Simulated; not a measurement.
# F2Se2Pr2, r2SCAN: a self-consistent calculation at fixed positions

Program: an electronic-structure code (development build), plane waves with its own PAW datasets. The cell is a known structure type with other elements put in, then strained and with its atoms displaced. It was generated, and needn't be a real material.

## Input

Lengths are in Å, energies in eV and positions fractional. Keys for the starting density, mixing and convergence are left out.

```yaml
crystal:
  lattice:
    - [4.085658, 3.1e-05, -0.00116]
    - [3.1e-05, 4.082943, -0.00262]
    - [-0.002028, -0.00458, 7.135655]
  atoms:
    - { symbol: F, position: [0.742751, 0.263736, 0.999861] }
    - { symbol: F, position: [0.231191, 0.756852, 0.988749] }
    - { symbol: Se, position: [0.253033, 0.239444, 0.650071] }
    - { symbol: Se, position: [0.751467, 0.744611, 0.354275] }
    - { symbol: Pr, position: [0.249929, 0.25139, 0.227455] }
    - { symbol: Pr, position: [0.747216, 0.754355, 0.766813] }
kpoints:
  mp_grid: { grid: [5, 5, 3], shift: [0.5, 0.0, 0.0] }
magnetization:
  spin_polarized: false
scf:
  occupations: { method: fermi_dirac }
  lower_state_search: standard
hamiltonian:
  pseudopotentials: { kind: paw }
  xc: r2scan
basis:
  ecutwfc: 500
```

## Result

- Free energy: -26483.4799 eV per cell, -4413.9133 eV per atom (its zero depends on the PAW datasets)
- Energy extrapolated to zero smearing: -26483.1167 eV per cell
- Valence electrons: 72
- k-points at the start of the run: 38
- Spin: not polarised

Electrons near each atom are the smooth valence density's integral over a sphere (radii in Å: F 0.96, Se 1.40, Pr 1.40). The spheres may overlap, only waves up to 11 Å⁻¹ are summed, and the values aren't ionic charges.

| Atom | Electrons |
|---|---|
| F 1 | 6.73 |
| F 2 | 6.73 |
| Se 3 | 15.19 |
| Se 4 | 15.19 |
| Pr 5 | 10.27 |
| Pr 6 | 10.29 |

Long-wave Fourier components of the smooth valence density, as the integral over the cell of the density times exp(-iG·r), in electrons:

| h k l | d, Å | Re | Im |
|---|---|---|---|
| 0 0 1 | 7.136 | -1.74 | 0.78 |
| 1 0 0 | 4.086 | 0.19 | 0.04 |
| 0 1 0 | 4.083 | 0.30 | 0.03 |
| 0 0 2 | 3.568 | -8.47 | 0.55 |
| 1 0 -1 | 3.546 | -5.77 | -0.10 |
| 0 1 -1 | 3.546 | -5.88 | -1.77 |
| 1 0 1 | 3.545 | 6.75 | -0.81 |
| 0 1 1 | 3.542 | 4.94 | 0.73 |
| 1 1 0 | 2.888 | -21.1 | -0.49 |
| 1 -1 0 | 2.888 | 21.2 | -2.67 |
| 0 1 -2 | 2.688 | 21.9 | 1.32 |
| 1 0 -2 | 2.688 | 21.5 | 0.19 |
| 1 0 2 | 2.687 | -20.5 | 0.88 |
| 0 1 2 | 2.685 | -22.8 | -0.50 |

This state isn't known to be the ground state. Spin polarisation was switched off, and a magnetic state may lie much lower.
